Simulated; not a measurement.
# LuO6IrBa2, a composed functional: a self-consistent calculation at fixed positions

Program: an electronic-structure code (development build), plane waves with its own PAW datasets. The cell is a known structure type with other elements put in, then strained and with its atoms displaced. It was generated, and needn't be a real material.

## Input

Lengths are in Å, energies in eV and positions fractional. Keys for the starting density, mixing and convergence are left out.

```yaml
crystal:
  lattice:
    - [-0.001446, 4.026531, 4.00677]
    - [4.04796, -0.027598, 4.032922]
    - [4.029244, 4.033967, -0.008882]
  atoms:
    - { symbol: Lu, position: [0.000475, 0.002106, 0.000583] }
    - { symbol: O, position: [0.729986, 0.263579, 0.272371] }
    - { symbol: O, position: [0.244814, 0.736285, 0.273288] }
    - { symbol: O, position: [0.266764, 0.736219, 0.73617] }
    - { symbol: O, position: [0.741664, 0.253025, 0.746416] }
    - { symbol: O, position: [0.267806, 0.265001, 0.73661] }
    - { symbol: O, position: [0.736358, 0.738858, 0.269723] }
    - { symbol: Ir, position: [0.5024, 0.502113, 0.496006] }
    - { symbol: Ba, position: [0.250158, 0.250591, 0.251845] }
    - { symbol: Ba, position: [0.757502, 0.748973, 0.741746] }
kpoints:
  mp_grid: { grid: [4, 4, 4], shift: [0.5, 0.5, 0.5] }
magnetization:
  spin_polarized: false
scf:
  occupations: { method: fermi_dirac }
  lower_state_search: "off"
hamiltonian:
  pseudopotentials: { kind: paw }
  xc: { exchange: b88, correlation: lda }
basis:
  ecutwfc: 420
```

## Result

- Free energy: -42455.8946 eV per cell, -4245.5895 eV per atom (its zero depends on the PAW datasets)
- Energy extrapolated to zero smearing: -42455.7815 eV per cell
- Valence electrons: 98
- k-points at the start of the run: 32
- Spin: not polarised

Electrons near each atom are the smooth valence density's integral over a sphere (radii in Å: Lu 1.40, O 0.95, Ir 1.40, Ba 1.40). The spheres may overlap, only waves up to 11 Å⁻¹ are summed, and the values aren't ionic charges.

| Atom | Electrons |
|---|---|
| Lu 1 | 23.54 |
| O 2 | 5.84 |
| O 3 | 5.82 |
| O 4 | 5.82 |
| O 5 | 5.80 |
| O 6 | 5.83 |
| O 7 | 5.84 |
| Ir 8 | 17.12 |
| Ba 9 | 7.46 |
| Ba 10 | 7.46 |

Long-wave Fourier components of the smooth valence density, as the integral over the cell of the density times exp(-iG·r), in electrons:

| h k l | d, Å | Re | Im |
|---|---|---|---|
| 0 1 0 | 4.688 | 5.31 | -0.11 |
| 0 0 1 | 4.659 | 4.11 | -0.27 |
| 1 0 0 | 4.648 | 5.62 | 0.12 |
| 1 1 1 | 4.646 | 5.74 | -0.31 |
| 1 0 1 | 4.044 | 31.8 | -0.28 |
| 0 1 1 | 4.039 | 32.0 | -0.79 |
| 1 1 0 | 4.024 | 31.9 | 0.74 |
| 1 -1 0 | 2.865 | 23.8 | -0.17 |
| 0 1 -1 | 2.865 | 23.8 | -1.31 |
| 1 2 1 | 2.857 | 23.7 | 0.33 |
| 1 1 2 | 2.851 | 23.7 | 0.14 |
| 1 0 -1 | 2.845 | 23.7 | -0.10 |
| 2 1 1 | 2.840 | 23.5 | -0.77 |
| 1 -1 1 | 2.447 | 7.05 | -0.12 |

This state isn't known to be the ground state.
